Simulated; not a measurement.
# Ru2C4, r2SCAN: a self-consistent calculation at fixed positions

Program: an electronic-structure code (development build), plane waves with its own PAW datasets. The cell is a known structure type with other elements put in, then strained and with its atoms displaced. It was generated, and needn't be a real material.

## Input

Lengths are in Å, energies in eV and positions fractional. Keys for the starting density, mixing and convergence are left out.

```yaml
crystal:
  lattice:
    - [4.366538, 0.019637, -0.009896]
    - [0.02261, 4.909248, -0.071195]
    - [-0.005552, -0.034693, 2.410321]
  atoms:
    - { symbol: Ru, position: [0.002364, 0.004881, 0.036821] }
    - { symbol: Ru, position: [0.509514, 0.500151, 0.499309] }
    - { symbol: C, position: [0.163354, 0.360121, 0.988539] }
    - { symbol: C, position: [0.841965, 0.620356, 0.027137] }
    - { symbol: C, position: [0.667755, 0.151055, 0.480138] }
    - { symbol: C, position: [0.341439, 0.862383, 0.50898] }
kpoints:
  mp_grid: { grid: [4, 4, 7], shift: [0.0, 0.5, 0.0] }
magnetization:
  spin_polarized: false
scf:
  occupations: { method: gaussian, width: 0.1026 }
  lower_state_search: "off"
hamiltonian:
  pseudopotentials: { kind: paw }
  xc: r2scan
basis:
  ecutwfc: 500
```

## Result

- Free energy: -12775.9771 eV per cell, -2129.3295 eV per atom (its zero depends on the PAW datasets)
- Energy extrapolated to zero smearing: -12775.9680 eV per cell
- Valence electrons: 48
- k-points at the start of the run: 56
- Spin: not polarised

Electrons near each atom are the smooth valence density's integral over a sphere (radii in Å: Ru 1.40, C 1.06). The spheres may overlap, only waves up to 11 Å⁻¹ are summed, and the values aren't ionic charges.

| Atom | Electrons |
|---|---|
| Ru 1 | 16.59 |
| Ru 2 | 16.80 |
| C 3 | 3.94 |
| C 4 | 3.93 |
| C 5 | 4.02 |
| C 6 | 3.89 |

Long-wave Fourier components of the smooth valence density, as its integral over the cell times exp(-iG·r), in electrons:

| h k l | d, Å | Re | Im |
|---|---|---|---|
| 0 1 0 | 4.908 | -0.46 | -0.83 |
| 1 0 0 | 4.366 | 0.10 | 0.60 |
| 1 1 0 | 3.277 | 17.6 | -1.46 |
| 1 -1 0 | 3.248 | 16.9 | -0.62 |
| 0 2 0 | 2.454 | 14.3 | -0.47 |
| 0 0 1 | 2.409 | -0.20 | -2.10 |
| 0 1 -1 | 2.188 | 9.49 | 1.20 |
| 2 0 0 | 2.183 | 10.6 | -0.91 |
| 1 2 0 | 2.147 | 4.85 | -0.19 |
| 0 1 1 | 2.139 | 9.17 | -1.68 |
| 1 -2 0 | 2.131 | -4.21 | 0.94 |
| 1 0 -1 | 2.114 | 14.8 | 0.88 |
| 1 0 1 | 2.106 | 15.6 | -2.02 |
| 2 1 0 | 2.001 | -3.15 | 0.56 |

This state isn't known to be the ground state.
